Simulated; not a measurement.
# O8Zn2Ag4Sb2, PBE: a self-consistent calculation at fixed positions

Program: an electronic-structure code (development build), plane waves with its own PAW datasets. The cell is a known structure type with other elements put in, then strained and with its atoms displaced. It was generated, and needn't be a real material.

## Input

Lengths are in Å, energies in eV and positions fractional. Keys for the starting density, mixing and convergence are left out.

```yaml
crystal:
  lattice:
    - [7.422402, -0.102323, -0.086466]
    - [-0.080547, 5.709924, -0.0086]
    - [-0.042144, -0.008772, 5.853016]
  atoms:
    - { symbol: O, position: [0.266765, 0.75881, 0.323332] }
    - { symbol: O, position: [0.764359, 0.240003, 0.833289] }
    - { symbol: Zn, position: [0.00624, 0.202052, 0.006505] }
    - { symbol: Zn, position: [0.51023, 0.828401, 0.504796] }
    - { symbol: O, position: [0.742905, 0.642337, 0.439873] }
    - { symbol: O, position: [0.230164, 0.35835, 0.920221] }
    - { symbol: O, position: [0.534914, 0.107819, 0.397654] }
    - { symbol: O, position: [0.030027, 0.882587, 0.873274] }
    - { symbol: Ag, position: [0.760537, 0.699882, 0.991222] }
    - { symbol: Ag, position: [0.246551, 0.295508, 0.49067] }
    - { symbol: Sb, position: [0.267003, 0.691541, 0.000127] }
    - { symbol: Sb, position: [0.773716, 0.322697, 0.511673] }
    - { symbol: O, position: [0.93111, 0.181403, 0.343712] }
    - { symbol: O, position: [0.433224, 0.819104, 0.825901] }
    - { symbol: Ag, position: [0.489854, 0.187193, 0.020285] }
    - { symbol: Ag, position: [0.998026, 0.790193, 0.5071] }
kpoints:
  mp_grid: { grid: [3, 3, 3], shift: [0.5, 0.5, 0.0] }
magnetization:
  spin_polarized: false
scf:
  occupations: { method: fermi_dirac }
  lower_state_search: "off"
hamiltonian:
  pseudopotentials: { kind: paw }
  xc: pbe
basis:
  ecutwfc: 420
```

## Result

- Free energy: -54498.0794 eV per cell, -3406.1300 eV per atom (its zero depends on the PAW datasets)
- Energy extrapolated to zero smearing: -54498.0338 eV per cell
- Valence electrons: 178
- k-points at the start of the run: 14
- Spin: not polarised

Electrons near each atom are the smooth valence density's integral over a sphere (radii in Å: O 0.95, Zn 1.40, Ag 1.40, Sb 1.40). The spheres may overlap, only waves up to 11 Å⁻¹ are summed, and the values aren't ionic charges.

| Atom | Electrons |
|---|---|
| O 1 | 5.64 |
| O 2 | 5.63 |
| Zn 3 | 11.57 |
| Zn 4 | 12.03 |
| O 5 | 5.70 |
| O 6 | 5.66 |
| O 7 | 5.68 |
| O 8 | 5.58 |
| Ag 9 | 17.80 |
| Ag 10 | 17.78 |
| Sb 11 | 13.90 |
| Sb 12 | 14.01 |
| O 13 | 5.79 |
| O 14 | 5.80 |
| Ag 15 | 17.98 |
| Ag 16 | 18.11 |

Long-wave Fourier components of the smooth valence density, as its integral over the cell times exp(-iG·r), in electrons:

| h k l | d, Å | Re | Im |
|---|---|---|---|
| 1 0 0 | 7.419 | 2.53 | -0.45 |
| 0 0 1 | 5.852 | -1.17 | 0.76 |
| 0 1 0 | 5.708 | 5.83 | 0.54 |
| 1 0 -1 | 4.638 | -6.91 | -3.80 |
| 1 -1 0 | 4.587 | -1.41 | -6.99 |
| 1 0 1 | 4.553 | -11.7 | 0.28 |
| 1 1 0 | 4.464 | -8.72 | 4.45 |
| 0 1 -1 | 4.093 | 4.14 | 0.75 |
| 0 1 1 | 4.079 | -3.78 | -0.84 |
| 2 0 0 | 3.710 | -4.97 | 10.5 |
| 1 -1 -1 | 3.626 | 2.50 | 0.86 |
| 1 -1 1 | 3.594 | 1.15 | 4.05 |
| 1 1 -1 | 3.574 | 1.48 | 0.33 |
| 1 1 1 | 3.526 | 3.29 | 4.82 |

This state isn't known to be the ground state.
